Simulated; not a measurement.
# Zn8Sb8, r2SCAN: a self-consistent calculation at fixed positions

Program: an electronic-structure code (development build), plane waves with its own PAW datasets. The cell is strained, with displaced atoms. It was generated, and needn't be a real material.

## Input

Lengths are in Å, energies in eV and positions fractional. Keys for the starting density, mixing and convergence are left out.

```yaml
crystal:
  lattice:
    - [6.216819, 0.123426, 0.085713]
    - [0.153657, 7.668214, -0.134407]
    - [0.111862, -0.140901, 8.221759]
  atoms:
    - { symbol: Zn, position: [0.434711, 0.117567, 0.878094] }
    - { symbol: Zn, position: [0.031847, 0.898347, 0.395948] }
    - { symbol: Zn, position: [0.967592, 0.367782, 0.11202] }
    - { symbol: Zn, position: [0.546317, 0.578349, 0.636744] }
    - { symbol: Zn, position: [0.55077, 0.894698, 0.141751] }
    - { symbol: Zn, position: [0.94578, 0.143825, 0.6362] }
    - { symbol: Zn, position: [0.041656, 0.627666, 0.835483] }
    - { symbol: Zn, position: [0.434887, 0.388391, 0.371481] }
    - { symbol: Sb, position: [0.156608, 0.082322, 0.112544] }
    - { symbol: Sb, position: [0.301705, 0.939647, 0.631829] }
    - { symbol: Sb, position: [0.636996, 0.402911, 0.853221] }
    - { symbol: Sb, position: [0.868946, 0.560502, 0.397735] }
    - { symbol: Sb, position: [0.882878, 0.934228, 0.907284] }
    - { symbol: Sb, position: [0.6208, 0.074516, 0.393624] }
    - { symbol: Sb, position: [0.37906, 0.561156, 0.106173] }
    - { symbol: Sb, position: [0.146694, 0.417401, 0.597509] }
kpoints:
  mp_grid: { grid: [3, 3, 3], shift: [0.5, 0.0, 0.5] }
magnetization:
  spin_polarized: false
scf:
  occupations: { method: cold, width: 0.0397 }
  lower_state_search: "off"
hamiltonian:
  pseudopotentials: { kind: paw }
  xc: r2scan
basis:
  ecutwfc: 500
```

## Result

- Free energy: -78597.0165 eV per cell, -4912.3135 eV per atom (its zero depends on the PAW datasets)
- Energy extrapolated to zero smearing: -78597.0165 eV per cell
- Valence electrons: 216
- k-points at the start of the run: 14
- Spin: not polarised

Electrons near each atom are the smooth valence density's integral over a sphere (radii in Å: Zn 1.40, Sb 1.40). The spheres may overlap, only waves up to 11 Å⁻¹ are summed, and the values aren't ionic charges.

| Atom | Electrons |
|---|---|
| Zn 1 | 11.31 |
| Zn 2 | 11.13 |
| Zn 3 | 11.17 |
| Zn 4 | 11.31 |
| Zn 5 | 11.20 |
| Zn 6 | 11.29 |
| Zn 7 | 11.18 |
| Zn 8 | 11.33 |
| Sb 9 | 13.30 |
| Sb 10 | 13.20 |
| Sb 11 | 13.29 |
| Sb 12 | 13.17 |
| Sb 13 | 13.21 |
| Sb 14 | 13.17 |
| Sb 15 | 13.13 |
| Sb 16 | 13.39 |

Long-wave Fourier components of the smooth valence density, as its integral over the cell times exp(-iG·r), in electrons:

| h k l | d, Å | Re | Im |
|---|---|---|---|
| 0 0 1 | 8.216 | -3.23 | 5.84 |
| 0 1 0 | 7.660 | 0.11 | -11.7 |
| 1 0 0 | 6.211 | 3.36 | -6.63 |
| 0 1 -1 | 5.705 | 5.33 | 3.92 |
| 0 1 1 | 5.506 | 7.46 | -3.28 |
| 1 0 1 | 5.024 | -2.75 | 4.89 |
| 1 1 0 | 4.923 | 3.45 | 0.13 |
| 1 0 -1 | 4.888 | -4.62 | -5.53 |
| 1 -1 0 | 4.731 | 6.03 | -6.39 |
| 1 1 -1 | 4.223 | -2.39 | -12.1 |
| 1 1 1 | 4.223 | 1.11 | 7.88 |
| 1 -1 1 | 4.180 | 12.8 | 2.29 |
| 0 0 2 | 4.108 | 8.75 | -1.88 |
| 1 -1 -1 | 4.025 | -9.60 | 5.20 |

This state isn't known to be the ground state.
